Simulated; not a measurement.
# PbSeTm3, a composed functional +U: a self-consistent calculation at fixed positions

Program: an electronic-structure code (development build), plane waves with its own PAW datasets. The cell is a known structure type with other elements put in, then strained and with its atoms displaced. It was generated, and needn't be a real material.

## Input

Lengths are in Å, energies in eV and positions fractional. Keys for the starting density, mixing and convergence are left out.

```yaml
crystal:
  lattice:
    - [4.98678, -0.002247, -0.000539]
    - [-0.002247, 4.987233, 0.002528]
    - [-0.000539, 0.002528, 4.98549]
  atoms:
    - { symbol: Pb, position: [0.022263, 0.039266, 0.008919] }
    - { symbol: Se, position: [0.483673, 0.493737, 0.492319] }
    - { symbol: Tm, position: [0.008616, 0.4914, 0.505489] }
    - { symbol: Tm, position: [0.505052, 0.992942, 0.485343] }
    - { symbol: Tm, position: [0.512952, 0.514482, 0.009994] }
kpoints:
  mp_grid: { grid: [4, 4, 4], shift: [0.0, 0.0, 0.0] }
magnetization:
  spin_polarized: false
scf:
  occupations: { method: gaussian, width: 0.2129 }
hamiltonian:
  pseudopotentials: { kind: paw }
  xc:
    exchange: { pbe: { weight: 1.0, kappa: 1.209, mu: 0.2673 } }
    correlation: lyp
  hubbard:
    projectors: all-electron-ortho-atomic
    sites: [{ species: Tm, l: f, u_eff: 7.42 }]
basis:
  ecutwfc: 420
```

## Result

- Free energy: -56399.6223 eV per cell, -11279.9245 eV per atom (its zero depends on the PAW datasets)
- Energy extrapolated to zero smearing: -56399.4653 eV per cell
- Valence electrons: 99
- k-points at the start of the run: 36
- Spin: not polarised

Electrons near each atom are the smooth valence density's integral over a sphere (radii in Å: Pb 1.40, Se 1.40, Tm 1.40). The spheres may overlap, only waves up to 11 Å⁻¹ are summed, and the values aren't ionic charges.

| Atom | Electrons |
|---|---|
| Pb 1 | 12.18 |
| Se 2 | 15.97 |
| Tm 3 | 21.21 |
| Tm 4 | 21.19 |
| Tm 5 | 21.20 |

Eigenvalues of the Hubbard occupation matrices (for one spin):

- Tm 3 4f: 0.40 0.99 1.00 1.00 1.00 1.00 1.00
- Tm 4 4f: 0.40 0.99 1.00 1.00 1.00 1.00 1.00
- Tm 5 4f: 0.40 0.99 1.00 1.00 1.00 1.00 1.00

Long-wave Fourier components of the smooth valence density, as its integral over the cell times exp(-iG·r), in electrons:

| h k l | d, Å | Re | Im |
|---|---|---|---|
| 0 1 0 | 4.987 | -22.6 | -1.64 |
| 1 0 0 | 4.987 | -22.3 | -1.79 |
| 0 0 1 | 4.986 | -22.3 | -3.65 |
| 1 -1 0 | 3.528 | 3.78 | 5.05 |
| 0 1 1 | 3.528 | 3.63 | -0.93 |
| 1 0 -1 | 3.526 | 3.53 | -1.55 |
| 1 0 1 | 3.525 | 3.62 | 5.15 |
| 1 1 0 | 3.525 | 2.69 | -4.77 |
| 0 1 -1 | 3.524 | 3.50 | 1.04 |
| 1 -1 -1 | 2.881 | 42.5 | -1.62 |
| 1 1 1 | 2.879 | 41.8 | -7.61 |
| 1 -1 1 | 2.879 | 42.7 | -3.62 |
| 1 1 -1 | 2.877 | 42.3 | -5.70 |
| 0 2 0 | 2.494 | 56.6 | -1.85 |

This state isn't known to be the ground state.
